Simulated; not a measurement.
# Ir2Au2Na4, a composed functional: a self-consistent calculation at fixed positions

Program: an electronic-structure code (development build), plane waves with its own PAW datasets. The cell is a known structure type with other elements put in, at an estimated volume. It was generated, and needn't be a real material.

## Input

Lengths are in Å, energies in eV and positions fractional. Keys for the starting density, mixing and convergence are left out.

```yaml
crystal:
  lattice:
    - [4.374708, 3.565205, 0.0]
    - [4.374708, -3.565205, 0.0]
    - [0.0, 0.0, -5.507634]
  atoms:
    - { symbol: Ir, position: [0.2076, 0.7924, 0.75] }
    - { symbol: Ir, position: [0.7924, 0.2076, 0.25] }
    - { symbol: Au, position: [0.5, 0.5, 0.0] }
    - { symbol: Au, position: [0.5, 0.5, 0.5] }
    - { symbol: Na, position: [0.6614, 0.9836, 0.75] }
    - { symbol: Na, position: [0.3386, 0.0164, 0.25] }
    - { symbol: Na, position: [0.9836, 0.6614, 0.25] }
    - { symbol: Na, position: [0.0164, 0.3386, 0.75] }
kpoints:
  mp_grid: { grid: [2, 2, 2], shift: [0, 0, 0] }
magnetization:
  spin_polarized: false
scf:
  occupations: { method: fermi_dirac }
hamiltonian:
  pseudopotentials: { kind: paw }
  xc:
    exchange: pbe
    correlation: pbe
    exx: { coeff: 0.226, omega: 0.234 }
basis:
  ecutwfc: 420
```

## Result

The hybrid ran on the mesh above. Its free energy and density were then corrected to a 3×3×3 mesh, by adding the change that a PBE run showed between the two meshes.

- Free energy: -56120.2105 eV per cell, -7015.0263 eV per atom (its zero depends on the PAW datasets)
- Valence electrons: 108
- k-points at the start of the run: 6
- Spin: not polarised

Electrons near each atom are the smooth valence density's integral over a sphere (radii in Å: Ir 1.40, Au 1.40, Na 1.40). The spheres may overlap, only waves up to 11 Å⁻¹ are summed, and the values aren't ionic charges.

| Atom | Electrons |
|---|---|
| Ir 1 | 15.97 |
| Ir 2 | 15.97 |
| Au 3 | 18.02 |
| Au 4 | 18.02 |
| Na 5 | 8.32 |
| Na 6 | 8.32 |
| Na 7 | 8.32 |
| Na 8 | 8.32 |

Long-wave Fourier components of the smooth valence density, as its integral over the cell times exp(-iG·r), in electrons:

| h k l | d, Å | Re | Im |
|---|---|---|---|
| 0 1 0 | 5.527 | -17.6 | 0.00 |
| 1 0 0 | 5.527 | -17.6 | 0.00 |
| 1 1 0 | 4.375 | 37.7 | 0.00 |
| 0 1 1 | 3.901 | -12.9 | 0.00 |
| 0 1 -1 | 3.901 | 12.9 | 0.00 |
| 1 0 1 | 3.901 | 12.9 | 0.00 |
| 1 0 -1 | 3.901 | -12.9 | 0.00 |
| 1 -1 0 | 3.565 | -5.96 | 0.00 |
| 1 -1 1 | 2.993 | -13.8 | 0.00 |
| 1 -1 -1 | 2.993 | 13.8 | 0.00 |
| 0 2 0 | 2.764 | 12.6 | 0.00 |
| 2 0 0 | 2.764 | 12.6 | 0.00 |
| 0 0 2 | 2.754 | -22.4 | 0.00 |
| 1 2 0 | 2.699 | -29.7 | 0.00 |

This state isn't known to be the ground state.
